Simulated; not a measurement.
# Zr4Zn4As6, PBE: a self-consistent calculation at fixed positions

Program: an electronic-structure code (development build), plane waves with its own PAW datasets. The cell is a known structure type with other elements put in, at an estimated volume. It was generated, and needn't be a real material.

## Input

Lengths are in Å, energies in eV and positions fractional. Keys for the starting density, mixing and convergence are left out.

```yaml
crystal:
  lattice:
    - [0.0, 4.011196, 0.0]
    - [7.60508, -2.005598, 0.0]
    - [-0.969502, 2.005598, -9.04283]
  atoms:
    - { symbol: Zr, position: [0.26694, 0.86979, 0.33591] }
    - { symbol: Zr, position: [0.73306, 0.13021, 0.66409] }
    - { symbol: Zr, position: [0.39248, 0.73675, 0.95179] }
    - { symbol: Zr, position: [0.60752, 0.26325, 0.04821] }
    - { symbol: Zn, position: [0.03802, 0.76172, 0.68568] }
    - { symbol: Zn, position: [0.96198, 0.23828, 0.31432] }
    - { symbol: Zn, position: [0.4113, 0.4737, 0.6511] }
    - { symbol: Zn, position: [0.5887, 0.5263, 0.3489] }
    - { symbol: As, position: [0.07517, 0.02567, 0.87533] }
    - { symbol: As, position: [0.92483, 0.97433, 0.12467] }
    - { symbol: As, position: [0.15194, 0.50662, 0.20274] }
    - { symbol: As, position: [0.84806, 0.49338, 0.79726] }
    - { symbol: As, position: [0.3892, 0.23654, 0.45814] }
    - { symbol: As, position: [0.6108, 0.76346, 0.54186] }
kpoints:
  mp_grid: { grid: [5, 3, 2], shift: [0.0, 0.0, 0.5] }
magnetization:
  spin_polarized: false
scf:
  occupations: { method: gaussian, width: 0.1404 }
  lower_state_search: "off"
hamiltonian:
  pseudopotentials: { kind: paw }
  xc: pbe
basis:
  ecutwfc: 420
```

## Result

- Free energy: -59151.8579 eV per cell, -4225.1327 eV per atom (its zero depends on the PAW datasets)
- Energy extrapolated to zero smearing: -59151.8154 eV per cell
- Valence electrons: 186
- k-points at the start of the run: 15
- Spin: not polarised

Electrons near each atom are the smooth valence density's integral over a sphere (radii in Å: Zr 1.40, Zn 1.40, As 1.40). The spheres may overlap, only waves up to 11 Å⁻¹ are summed, and the values aren't ionic charges.

| Atom | Electrons |
|---|---|
| Zr 1 | 9.88 |
| Zr 2 | 9.88 |
| Zr 3 | 9.85 |
| Zr 4 | 9.85 |
| Zn 5 | 11.59 |
| Zn 6 | 11.59 |
| Zn 7 | 11.59 |
| Zn 8 | 11.59 |
| As 9 | 14.26 |
| As 10 | 14.26 |
| As 11 | 14.32 |
| As 12 | 14.32 |
| As 13 | 14.41 |
| As 14 | 14.41 |

Long-wave Fourier components of the smooth valence density, as its integral over the cell times exp(-iG·r), in electrons:

| h k l | d, Å | Re | Im |
|---|---|---|---|
| 0 0 1 | 9.043 | -11.6 | 0.00 |
| 0 1 0 | 7.562 | -5.82 | 0.00 |
| 0 1 -1 | 6.131 | 25.3 | 0.00 |
| 0 1 1 | 5.519 | -1.13 | 0.00 |
| 0 0 2 | 4.521 | -13.5 | 0.00 |
| 0 1 -2 | 4.077 | 12.2 | 0.00 |
| 1 0 0 | 3.812 | 5.23 | 0.00 |
| 1 -1 1 | 3.812 | 5.22 | 0.00 |
| 0 2 0 | 3.781 | 5.61 | 0.00 |
| 1 0 1 | 3.770 | 15.2 | 0.00 |
| 1 -1 0 | 3.770 | 15.2 | 0.00 |
| 0 1 2 | 3.710 | 28.4 | 0.00 |
| 0 2 -1 | 3.629 | 19.3 | 0.00 |
| 0 2 1 | 3.363 | 33.5 | 0.00 |

This state isn't known to be the ground state.
